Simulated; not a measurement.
# RbZn4As3, a composed functional: a self-consistent calculation at fixed positions

Program: an electronic-structure code (development build), plane waves with its own PAW datasets. The cell is a known structure type with other elements put in, at an estimated volume, with no exact symmetry. It was generated, and needn't be a real material.

## Input

Lengths are in Å, energies in eV and positions fractional. Keys for the starting density, mixing and convergence are left out.

```yaml
crystal:
  lattice:
    - [4.1143366, 0.02062392, -0.00668935]
    - [0.02062392, 4.19345158, -0.04609874]
    - [-0.01660637, -0.11443474, 9.94072252]
  atoms:
    - { symbol: Rb, position: [0.991107, 0.994713, 0.498736] }
    - { symbol: Zn, position: [0.066048, 0.427053, 0.170973] }
    - { symbol: Zn, position: [0.487775, 0.988027, 0.16025] }
    - { symbol: Zn, position: [0.983393, 0.475369, 0.825589] }
    - { symbol: Zn, position: [0.515476, 0.026315, 0.825786] }
    - { symbol: As, position: [0.472637, 0.477777, 0.313523] }
    - { symbol: As, position: [0.548195, 0.496402, 0.7089] }
    - { symbol: As, position: [0.035502, 0.962188, 0.984641] }
kpoints:
  mp_grid: { grid: [5, 4, 2], shift: [0.5, 0.5, 0.5] }
magnetization:
  spin_polarized: false
scf:
  occupations: { method: fermi_dirac }
  lower_state_search: "off"
hamiltonian:
  pseudopotentials: { kind: paw }
  xc: { exchange: pbe, correlation: pbe }
basis:
  ecutwfc: 420
```

## Result

- Free energy: -31112.8843 eV per cell, -3889.1105 eV per atom (its zero depends on the PAW datasets)
- Energy extrapolated to zero smearing: -31112.8830 eV per cell
- Valence electrons: 102
- k-points at the start of the run: 20
- Spin: not polarised

Electrons near each atom are the smooth valence density's integral over a sphere (radii in Å: Rb 1.40, Zn 1.40, As 1.40). The spheres may overlap, only waves up to 11 Å⁻¹ are summed, and the values aren't ionic charges.

| Atom | Electrons |
|---|---|
| Rb 1 | 7.46 |
| Zn 2 | 11.38 |
| Zn 3 | 11.25 |
| Zn 4 | 11.56 |
| Zn 5 | 11.44 |
| As 6 | 14.22 |
| As 7 | 14.44 |
| As 8 | 14.19 |

Long-wave Fourier components of the smooth valence density, as its integral over the cell times exp(-iG·r), in electrons:

| h k l | d, Å | Re | Im |
|---|---|---|---|
| 0 0 1 | 9.939 | 19.0 | 2.58 |
| 0 0 2 | 4.969 | -23.1 | 4.24 |
| 0 1 0 | 4.192 | -5.68 | -5.66 |
| 1 0 0 | 4.114 | -6.80 | -3.49 |
| 0 1 -1 | 3.894 | 16.3 | 0.41 |
| 0 1 1 | 3.832 | 12.4 | 0.10 |
| 1 0 -1 | 3.806 | 22.8 | -5.51 |
| 1 0 1 | 3.797 | 1.60 | -3.09 |
| 0 0 3 | 3.313 | -12.0 | -3.64 |
| 0 1 -2 | 3.240 | 31.7 | 8.83 |
| 1 0 -2 | 3.174 | 31.4 | -3.07 |
| 0 1 2 | 3.170 | 31.3 | 5.69 |
| 1 0 2 | 3.164 | 27.9 | -1.54 |
| 1 1 0 | 2.951 | 0.52 | -0.81 |

This state isn't known to be the ground state.
